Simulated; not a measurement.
# Cu2Co2P4O14, r2SCAN: a self-consistent calculation at fixed positions

Program: an electronic-structure code (development build), plane waves with its own PAW datasets. The cell is strained, with displaced atoms. It was generated, and needn't be a real material.

## Input

Lengths are in Å, energies in eV and positions fractional. Keys for the starting density, mixing and convergence are left out.

```yaml
crystal:
  lattice:
    - [3.340402, -8.202346, 0.027996]
    - [2.576775, 2.047349, 4.054968]
    - [-2.542501, -2.069751, 4.059173]
  atoms:
    - { symbol: Cu, position: [0.361945, 0.92032, 0.539103], spin: 1.0 }
    - { symbol: Cu, position: [0.86581, 0.926801, 0.511704], spin: -1.0 }
    - { symbol: Co, position: [0.362623, 0.290431, 0.899309], spin: 3.0 }
    - { symbol: Co, position: [0.855702, 0.278901, 0.914635], spin: -3.0 }
    - { symbol: P, position: [0.152731, 0.387581, 0.42924], spin: 0.0 }
    - { symbol: P, position: [0.65839, 0.40135, 0.433756], spin: 0.0 }
    - { symbol: P, position: [0.068738, 0.804601, 0.016912], spin: 0.0 }
    - { symbol: P, position: [0.562786, 0.798932, 0.015292], spin: 0.0 }
    - { symbol: O, position: [0.001783, 0.235371, 0.600789], spin: 0.0 }
    - { symbol: O, position: [0.498796, 0.243438, 0.598524], spin: 0.0 }
    - { symbol: O, position: [0.248732, 0.27676, 0.250931], spin: 0.0 }
    - { symbol: O, position: [0.741293, 0.269523, 0.255116], spin: 0.0 }
    - { symbol: O, position: [0.258968, 0.541739, 0.578334], spin: 0.0 }
    - { symbol: O, position: [0.748146, 0.538164, 0.58722], spin: 0.0 }
    - { symbol: O, position: [0.110565, 0.525631, 0.155161], spin: 0.0 }
    - { symbol: O, position: [0.609427, 0.539147, 0.144332], spin: 0.0 }
    - { symbol: O, position: [0.220173, 0.988994, 0.848316], spin: 0.0 }
    - { symbol: O, position: [0.719712, 0.991974, 0.838503], spin: 0.0 }
    - { symbol: O, position: [0.475937, 0.650559, 0.882108], spin: 0.0 }
    - { symbol: O, position: [0.981235, 0.648977, 0.869302], spin: 0.0 }
    - { symbol: O, position: [0.468827, 0.96351, 0.154763], spin: 0.0 }
    - { symbol: O, position: [0.970642, 0.958967, 0.143416], spin: 0.0 }
kpoints:
  mp_grid: { grid: [2, 4, 4], shift: [0.5, 0.0, 0.5] }
magnetization:
  spin_polarized: true
scf:
  occupations: { method: fermi_dirac, width: 0.133 }
hamiltonian:
  pseudopotentials: { kind: paw }
  xc: r2scan
basis:
  ecutwfc: 500
```

## Result

- Free energy: -34520.6155 eV per cell, -1569.1189 eV per atom (its zero depends on the PAW datasets)
- Energy extrapolated to zero smearing: -34520.4792 eV per cell
- Valence electrons: 176
- k-points at the start of the run: 16
- Spin: collinear
- Total spin moment of the cell: about 0.1 μB

Electrons near each atom are the smooth valence density's integral over a sphere (radii in Å: Cu 1.40, Co 1.39, P 1.39, O 0.95). The spheres may overlap, only waves up to 11 Å⁻¹ are summed, and the values aren't ionic charges. The spin moments are the program's own, from other spheres that don't overlap.

| Atom | Electrons | Spin moment, μB |
|---|---|---|
| Cu 1 | 18.63 | 0.64 |
| Cu 2 | 18.60 | -0.57 |
| Co 3 | 16.87 | 2.61 |
| Co 4 | 16.80 | -2.58 |
| P 5 | 10.54 | 0.00 |
| P 6 | 10.41 | 0.00 |
| P 7 | 10.56 | 0.00 |
| P 8 | 10.81 | 0.00 |
| O 9 | 6.08 | -0.05 |
| O 10 | 6.04 | 0.07 |
| O 11 | 6.13 | 0.04 |
| O 12 | 6.11 | -0.05 |
| O 13 | 5.90 | 0.06 |
| O 14 | 6.02 | -0.04 |
| O 15 | 6.05 | 0.00 |
| O 16 | 6.06 | 0.00 |
| O 17 | 6.03 | 0.07 |
| O 18 | 5.97 | -0.08 |
| O 19 | 6.18 | 0.04 |
| O 20 | 6.06 | -0.04 |
| O 21 | 5.96 | 0.05 |
| O 22 | 6.04 | -0.04 |

Long-wave Fourier components of the smooth valence density, as its integral over the cell times exp(-iG·r), in electrons:

| h k l | d, Å | Re | Im |
|---|---|---|---|
| 1 0 0 | 8.485 | -0.83 | -0.32 |
| 0 1 0 | 4.981 | 13.5 | -15.9 |
| 0 0 1 | 4.966 | 0.26 | 18.5 |
| 1 0 1 | 4.795 | 1.79 | -1.87 |
| 1 -1 0 | 4.784 | 0.76 | 0.99 |
| 2 0 0 | 4.242 | -6.85 | 43.5 |
| 0 1 1 | 4.057 | -15.0 | -10.5 |
| 1 1 0 | 3.931 | 2.76 | 0.70 |
| 1 0 -1 | 3.910 | -2.51 | 2.77 |
| 1 1 1 | 3.671 | 1.85 | -0.21 |
| 2 0 1 | 3.671 | -12.5 | -14.1 |
| 2 -1 0 | 3.655 | -6.82 | 16.9 |
| 1 -1 -1 | 3.649 | -2.31 | 1.44 |
| 1 -1 1 | 3.272 | 1.08 | -1.03 |

This state isn't known to be the ground state.
